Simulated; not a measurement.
# Cl5Ru2, PBE: a self-consistent calculation at fixed positions

Program: an electronic-structure code (development build), plane waves with its own PAW datasets. The cell is a crystal's, with a point defect. It was generated, and needn't be a real material.

## Input

Lengths are in Å, energies in eV and positions fractional. Keys for the starting density, mixing and convergence are left out.

```yaml
crystal:
  lattice:
    - [6.152979, -0.004811, 0.001705]
    - [-3.080655, 5.324827, 0.008442]
    - [0.001574, 0.009905, 5.708153]
  atoms:
    - { symbol: Cl, position: [0.307662, 0.306818, 0.755026] }
    - { symbol: Cl, position: [0.010757, 0.317332, 0.264932] }
    - { symbol: Cl, position: [0.691952, 0.998511, 0.737682] }
    - { symbol: Cl, position: [0.692669, 0.694263, 0.244028] }
    - { symbol: Cl, position: [0.008913, 0.690409, 0.749562] }
    - { symbol: Ru, position: [0.991926, 0.990593, 0.004915] }
    - { symbol: Ru, position: [0.993076, 0.000566, 0.50059] }
kpoints:
  mp_grid: { grid: [4, 4, 3], shift: [0.5, 0.0, 0.0] }
magnetization:
  spin_polarized: false
scf:
  occupations: { method: gaussian, width: 0.1707 }
  lower_state_search: "off"
hamiltonian:
  pseudopotentials: { kind: paw }
  xc: pbe
basis:
  ecutwfc: 420
```

## Result

- Free energy: -17156.6792 eV per cell, -2450.9542 eV per atom (its zero depends on the PAW datasets)
- Energy extrapolated to zero smearing: -17156.6342 eV per cell
- Valence electrons: 67
- k-points at the start of the run: 24
- Spin: not polarised

Electrons near each atom are the smooth valence density's integral over a sphere (radii in Å: Cl 1.28, Ru 1.40). The spheres may overlap, only waves up to 11 Å⁻¹ are summed, and the values aren't ionic charges.

| Atom | Electrons |
|---|---|
| Cl 1 | 6.23 |
| Cl 2 | 6.23 |
| Cl 3 | 6.21 |
| Cl 4 | 6.29 |
| Cl 5 | 6.22 |
| Ru 6 | 15.10 |
| Ru 7 | 15.18 |

Long-wave Fourier components of the smooth valence density, as its integral over the cell times exp(-iG·r), in electrons:

| h k l | d, Å | Re | Im |
|---|---|---|---|
| 0 0 1 | 5.708 | -0.60 | 5.45 |
| 1 -1 0 | 5.331 | 31.6 | 6.00 |
| 1 0 0 | 5.324 | 31.8 | 5.85 |
| 0 1 0 | 5.322 | 23.8 | 0.89 |
| 0 1 1 | 3.900 | -0.16 | 5.57 |
| 1 -1 -1 | 3.898 | -3.75 | 0.84 |
| 1 0 1 | 3.897 | 3.96 | -2.12 |
| 1 -1 1 | 3.893 | 4.96 | -3.58 |
| 1 0 -1 | 3.889 | -4.82 | 1.72 |
| 0 1 -1 | 3.886 | -0.44 | -3.30 |
| 2 -1 0 | 3.076 | 11.8 | -0.74 |
| 1 -2 0 | 3.076 | 10.9 | 3.30 |
| 1 1 0 | 3.072 | 10.0 | 5.09 |
| 0 0 2 | 2.854 | 2.18 | -0.59 |

This state isn't known to be the ground state.
